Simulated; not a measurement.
# Lu2AlB2, LDA: a self-consistent calculation at fixed positions

Program: an electronic-structure code (development build), plane waves with its own PAW datasets. The cell is a known structure type with other elements put in, at an estimated volume. It was generated, and needn't be a real material.

## Input

Lengths are in Å, energies in eV and positions fractional. Keys for the starting density, mixing and convergence are left out.

```yaml
crystal:
  lattice:
    - [3.393369, 0.0, 0.0]
    - [1.696684, -6.383607, 0.0]
    - [0.0, 0.0, -3.428258]
  atoms:
    - { symbol: Lu, position: [0.14686, 0.70628, 0.0] }
    - { symbol: Lu, position: [0.85314, 0.29372, 0.0] }
    - { symbol: Al, position: [0.5, 0.0, 0.5] }
    - { symbol: B, position: [0.29401, 0.41198, 0.5] }
    - { symbol: B, position: [0.70599, 0.58802, 0.5] }
kpoints:
  mp_grid: { grid: [6, 3, 5], shift: [0.5, 0.0, 0.0] }
magnetization:
  spin_polarized: false
scf:
  occupations: { method: fermi_dirac }
  lower_state_search: "off"
hamiltonian:
  pseudopotentials: { kind: paw }
  xc: lda
basis:
  ecutwfc: 420
```

## Result

- Free energy: -29800.5512 eV per cell, -5960.1102 eV per atom (its zero depends on the PAW datasets)
- Energy extrapolated to zero smearing: -29800.5170 eV per cell
- Valence electrons: 59
- k-points at the start of the run: 27
- Spin: not polarised

Electrons near each atom are the smooth valence density's integral over a sphere (radii in Å: Lu 1.40, Al 1.40, B 1.15). The spheres may overlap, only waves up to 11 Å⁻¹ are summed, and the values aren't ionic charges.

| Atom | Electrons |
|---|---|
| Lu 1 | 23.23 |
| Lu 2 | 23.23 |
| Al 3 | 2.05 |
| B 4 | 2.85 |
| B 5 | 2.85 |

Long-wave Fourier components of the smooth valence density, as its integral over the cell times exp(-iG·r), in electrons:

| h k l | d, Å | Re | Im |
|---|---|---|---|
| 0 1 0 | 6.384 | -14.6 | 0.00 |
| 0 0 1 | 3.428 | 33.0 | 0.00 |
| 1 0 0 | 3.280 | 20.2 | 0.00 |
| 1 1 0 | 3.280 | 20.2 | 0.00 |
| 0 2 0 | 3.192 | -28.3 | 0.00 |
| 0 1 1 | 3.020 | -7.57 | 0.00 |
| 0 1 -1 | 3.020 | -7.57 | 0.00 |
| 1 2 0 | 2.653 | -28.1 | 0.00 |
| 1 -1 0 | 2.653 | -28.1 | 0.00 |
| 1 0 1 | 2.370 | 18.1 | 0.00 |
| 1 0 -1 | 2.370 | 18.1 | 0.00 |
| 1 1 1 | 2.370 | 18.1 | 0.00 |
| 1 1 -1 | 2.370 | 18.1 | 0.00 |
| 0 2 1 | 2.336 | -25.4 | 0.00 |

This state isn't known to be the ground state.
